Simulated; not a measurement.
# Cu4O12Li4, PBE +U: a self-consistent calculation at fixed positions

Program: an electronic-structure code (development build), plane waves with its own PAW datasets. The cell is a known structure type with other elements put in, at an estimated volume. It was generated, and needn't be a real material.

## Input

Lengths are in Å, energies in eV and positions fractional. Keys for the starting density, mixing and convergence are left out.

```yaml
crystal:
  lattice:
    - [2.54661983, 4.41086751, 0.0]
    - [-5.09323966, 8.82173502, 0.0]
    - [0.0, -2.940578, 4.57079484]
  atoms:
    - { symbol: Cu, position: [4.0e-05, 2.0e-05, 0.00012] }
    - { symbol: Cu, position: [4.0e-05, 0.50002, 0.00012] }
    - { symbol: Cu, position: [0.50004, 0.25002, 0.50012] }
    - { symbol: Cu, position: [0.50004, 0.75002, 0.50012] }
    - { symbol: O, position: [0.1119, 0.17941, 0.1917] }
    - { symbol: O, position: [0.1119, 0.67941, 0.1917] }
    - { symbol: O, position: [0.72098, 0.05595, 0.1917] }
    - { symbol: O, position: [0.72098, 0.55595, 0.1917] }
    - { symbol: O, position: [0.35882, 0.36049, 0.1917] }
    - { symbol: O, position: [0.35882, 0.86049, 0.1917] }
    - { symbol: O, position: [0.22098, 0.42941, 0.6917] }
    - { symbol: O, position: [0.22098, 0.92941, 0.6917] }
    - { symbol: O, position: [0.85882, 0.30595, 0.6917] }
    - { symbol: O, position: [0.85882, 0.80595, 0.6917] }
    - { symbol: O, position: [0.6119, 0.11049, 0.6917] }
    - { symbol: O, position: [0.6119, 0.61049, 0.6917] }
    - { symbol: Li, position: [0.2804, 0.1402, 0.8412] }
    - { symbol: Li, position: [0.2804, 0.6402, 0.8412] }
    - { symbol: Li, position: [0.7804, 0.3902, 0.3412] }
    - { symbol: Li, position: [0.7804, 0.8902, 0.3412] }
kpoints:
  mp_grid: { grid: [4, 2, 4], shift: [0.0, 0.5, 0.5] }
magnetization:
  spin_polarized: true
scf:
  occupations: { method: cold, width: 0.0448 }
hamiltonian:
  pseudopotentials: { kind: paw }
  xc: pbe
  hubbard:
    projectors: all-electron-ortho-atomic
    sites: [{ species: Cu, l: d, u_eff: 5.12 }]
basis:
  ecutwfc: 420
```

## Result

- Free energy: -34100.0104 eV per cell, -1705.0005 eV per atom (its zero depends on the PAW datasets)
- Energy extrapolated to zero smearing: -34100.0101 eV per cell
- Valence electrons: 160
- k-points at the start of the run: 16 (the crystal's symmetry wasn't imposed)
- Spin: collinear
- Total spin moment of the cell: about -8.0 μB

Electrons near each atom are the smooth valence density's integral over a sphere (radii in Å: Cu 1.40, O 0.95, Li 1.40). The spheres may overlap, only waves up to 11 Å⁻¹ are summed, and the values aren't ionic charges. The spin moments are the program's own, from other spheres that don't overlap.

| Atom | Electrons | Spin moment, μB |
|---|---|---|
| Cu 1 | 19.46 | -0.30 |
| Cu 2 | 19.46 | -0.30 |
| Cu 3 | 19.46 | -0.27 |
| Cu 4 | 19.46 | -0.27 |
| O 5 | 5.45 | -0.49 |
| O 6 | 5.45 | -0.49 |
| O 7 | 5.45 | -0.50 |
| O 8 | 5.45 | -0.50 |
| O 9 | 5.45 | -0.51 |
| O 10 | 5.45 | -0.51 |
| O 11 | 5.45 | -0.49 |
| O 12 | 5.45 | -0.49 |
| O 13 | 5.45 | -0.49 |
| O 14 | 5.45 | -0.49 |
| O 15 | 5.45 | -0.50 |
| O 16 | 5.45 | -0.50 |
| Li 17 | 3.26 | 0.00 |
| Li 18 | 3.26 | 0.00 |
| Li 19 | 3.26 | 0.00 |
| Li 20 | 3.26 | 0.00 |

Long-wave Fourier components of the smooth valence density, as its integral over the cell times exp(-iG·r), in electrons:

| h k l | d, Å | Re | Im |
|---|---|---|---|
| 0 2 -1 | 3.709 | 62.2 | -7.06 |
| 1 0 -1 | 3.709 | 62.1 | -7.06 |
| 1 2 0 | 3.709 | 62.1 | 7.06 |
| 0 2 1 | 2.707 | 52.9 | -6.82 |
| 1 0 1 | 2.707 | 52.9 | -6.83 |
| 1 2 -2 | 2.707 | 52.9 | 6.83 |
| 1 -2 0 | 2.547 | 38.2 | 0.00 |
| 1 4 -1 | 2.547 | 38.2 | 0.00 |
| 2 2 -1 | 2.547 | 38.2 | 0.00 |
| 0 0 2 | 2.285 | 16.1 | -22.1 |
| 1 -2 1 | 2.225 | 30.0 | 11.5 |
| 1 -2 -1 | 2.225 | -30.1 | 11.5 |
| 1 4 0 | 2.225 | 30.1 | 11.5 |
| 2 2 0 | 2.225 | -30.0 | -11.5 |

This state isn't known to be the ground state.
